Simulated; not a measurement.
# Ca2Ge2Cd2S8, PBE: a self-consistent calculation at fixed positions

Program: an electronic-structure code (development build), plane waves with its own PAW datasets. The cell is a known structure type with other elements put in, then strained and with its atoms displaced. It was generated, and needn't be a real material.

## Input

Lengths are in Å, energies in eV and positions fractional. Keys for the starting density, mixing and convergence are left out.

```yaml
crystal:
  lattice:
    - [-10.341653, -0.021326, -0.103495]
    - [0.021847, -5.002565, 3.158499]
    - [0.042985, 5.021959, 3.189186]
  atoms:
    - { symbol: Ca, position: [0.995605, 0.997806, 0.003805] }
    - { symbol: Ca, position: [0.511914, 0.97664, 0.96919] }
    - { symbol: Ge, position: [0.727089, 0.741055, 0.275993] }
    - { symbol: Ge, position: [0.278293, 0.313522, 0.735451] }
    - { symbol: Cd, position: [0.758698, 0.388023, 0.724316] }
    - { symbol: Cd, position: [0.245879, 0.726714, 0.363623] }
    - { symbol: S, position: [0.928244, 0.533245, 0.06458] }
    - { symbol: S, position: [0.081739, 0.096119, 0.528998] }
    - { symbol: S, position: [0.572931, 0.5712, 0.060836] }
    - { symbol: S, position: [0.406924, 0.044934, 0.572045] }
    - { symbol: S, position: [0.759203, 0.059682, 0.274528] }
    - { symbol: S, position: [0.255975, 0.287083, 0.090242] }
    - { symbol: S, position: [0.744933, 0.80435, 0.69831] }
    - { symbol: S, position: [0.284387, 0.646048, 0.753486] }
kpoints:
  mp_grid: { grid: [2, 4, 4], shift: [0.0, 0.0, 0.5] }
magnetization:
  spin_polarized: false
scf:
  occupations: { method: gaussian, width: 0.1123 }
  lower_state_search: "off"
hamiltonian:
  pseudopotentials: { kind: paw }
  xc: pbe
basis:
  ecutwfc: 420
```

## Result

- Free energy: -35957.9850 eV per cell, -2568.4275 eV per atom (its zero depends on the PAW datasets)
- Energy extrapolated to zero smearing: -35957.9850 eV per cell
- Valence electrons: 136
- k-points at the start of the run: 16
- Spin: not polarised

Electrons near each atom are the smooth valence density's integral over a sphere (radii in Å: Ca 1.40, Ge 1.40, Cd 1.40, S 1.32). The spheres may overlap, only waves up to 11 Å⁻¹ are summed, and the values aren't ionic charges.

| Atom | Electrons |
|---|---|
| Ca 1 | 8.29 |
| Ca 2 | 8.41 |
| Ge 3 | 13.85 |
| Ge 4 | 14.02 |
| Cd 5 | 18.74 |
| Cd 6 | 18.84 |
| S 7 | 5.27 |
| S 8 | 5.27 |
| S 9 | 5.60 |
| S 10 | 5.70 |
| S 11 | 5.74 |
| S 12 | 5.44 |
| S 13 | 5.34 |
| S 14 | 5.71 |

Long-wave Fourier components of the smooth valence density, as its integral over the cell times exp(-iG·r), in electrons:

| h k l | d, Å | Re | Im |
|---|---|---|---|
| 1 0 0 | 10.340 | -3.70 | 0.14 |
| 0 0 1 | 5.377 | 0.04 | 6.74 |
| 0 1 0 | 5.348 | -3.88 | 8.97 |
| 2 0 0 | 5.170 | -49.5 | 3.83 |
| 0 1 -1 | 5.012 | -34.6 | 5.25 |
| 1 0 -1 | 4.809 | 0.86 | 14.0 |
| 1 -1 0 | 4.779 | 1.81 | -0.43 |
| 1 0 1 | 4.733 | -1.90 | 6.48 |
| 1 1 0 | 4.721 | -1.14 | -8.11 |
| 1 1 -1 | 4.517 | -19.0 | 3.52 |
| 1 -1 1 | 4.503 | 22.8 | 0.56 |
| 2 0 -1 | 3.763 | 37.8 | 4.30 |
| 2 -1 0 | 3.745 | 20.5 | 3.19 |
| 2 0 1 | 3.691 | 16.8 | -4.09 |

This state isn't known to be the ground state.
